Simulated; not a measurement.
# Ni2Al2Nb2, PBE: a self-consistent calculation at fixed positions

Program: an electronic-structure code (development build), plane waves with its own PAW datasets. The cell is a known structure type with other elements put in, at an estimated volume. It was generated, and needn't be a real material.

## Input

Lengths are in Å, energies in eV and positions fractional. Keys for the starting density, mixing and convergence are left out.

```yaml
crystal:
  lattice:
    - [3.502009, 0.0, 0.0]
    - [1.751005, -7.206552, 0.0]
    - [0.0, 0.0, -3.338054]
  atoms:
    - { symbol: Ni, position: [0.293, 0.414, 0.75] }
    - { symbol: Ni, position: [0.707, 0.586, 0.25] }
    - { symbol: Al, position: [0.46, 0.08, 0.75] }
    - { symbol: Al, position: [0.54, 0.92, 0.25] }
    - { symbol: Nb, position: [0.099, 0.802, 0.75] }
    - { symbol: Nb, position: [0.901, 0.198, 0.25] }
kpoints:
  mp_grid: { grid: [5, 3, 5], shift: [0.0, 0.5, 0.0] }
magnetization:
  spin_polarized: false
scf:
  occupations: { method: fermi_dirac }
  lower_state_search: "off"
hamiltonian:
  pseudopotentials: { kind: paw }
  xc: pbe
basis:
  ecutwfc: 420
```

## Result

- Free energy: -21856.1952 eV per cell, -3642.6992 eV per atom (its zero depends on the PAW datasets)
- Energy extrapolated to zero smearing: -21856.1238 eV per cell
- Valence electrons: 68
- k-points at the start of the run: 24
- Spin: not polarised

Electrons near each atom are the smooth valence density's integral over a sphere (radii in Å: Ni 1.38, Al 1.40, Nb 1.40). The spheres may overlap, only waves up to 11 Å⁻¹ are summed, and the values aren't ionic charges.

| Atom | Electrons |
|---|---|
| Ni 1 | 17.53 |
| Ni 2 | 17.53 |
| Al 3 | 3.50 |
| Al 4 | 3.50 |
| Nb 5 | 11.49 |
| Nb 6 | 11.49 |

Long-wave Fourier components of the smooth valence density, as the integral over the cell of the density times exp(-iG·r), in electrons:

| h k l | d, Å | Re | Im |
|---|---|---|---|
| 0 1 0 | 7.207 | -17.8 | 0.00 |
| 0 2 0 | 3.603 | 2.14 | 0.00 |
| 1 0 0 | 3.403 | 3.10 | 0.00 |
| 1 1 0 | 3.403 | 3.10 | 0.00 |
| 0 1 1 | 3.029 | 1.70 | 0.00 |
| 0 1 -1 | 3.029 | -1.70 | 0.00 |
| 1 2 0 | 2.830 | 14.9 | 0.00 |
| 1 -1 0 | 2.830 | 14.9 | 0.00 |
| 0 2 1 | 2.449 | -27.6 | 0.00 |
| 0 2 -1 | 2.449 | 27.6 | 0.00 |
| 0 3 0 | 2.402 | -7.09 | 0.00 |
| 1 0 1 | 2.383 | 28.7 | 0.00 |
| 1 0 -1 | 2.383 | -28.7 | 0.00 |
| 1 1 1 | 2.383 | -28.7 | 0.00 |

This state isn't known to be the ground state. Spin polarisation was switched off, and a magnetic state may lie much lower.
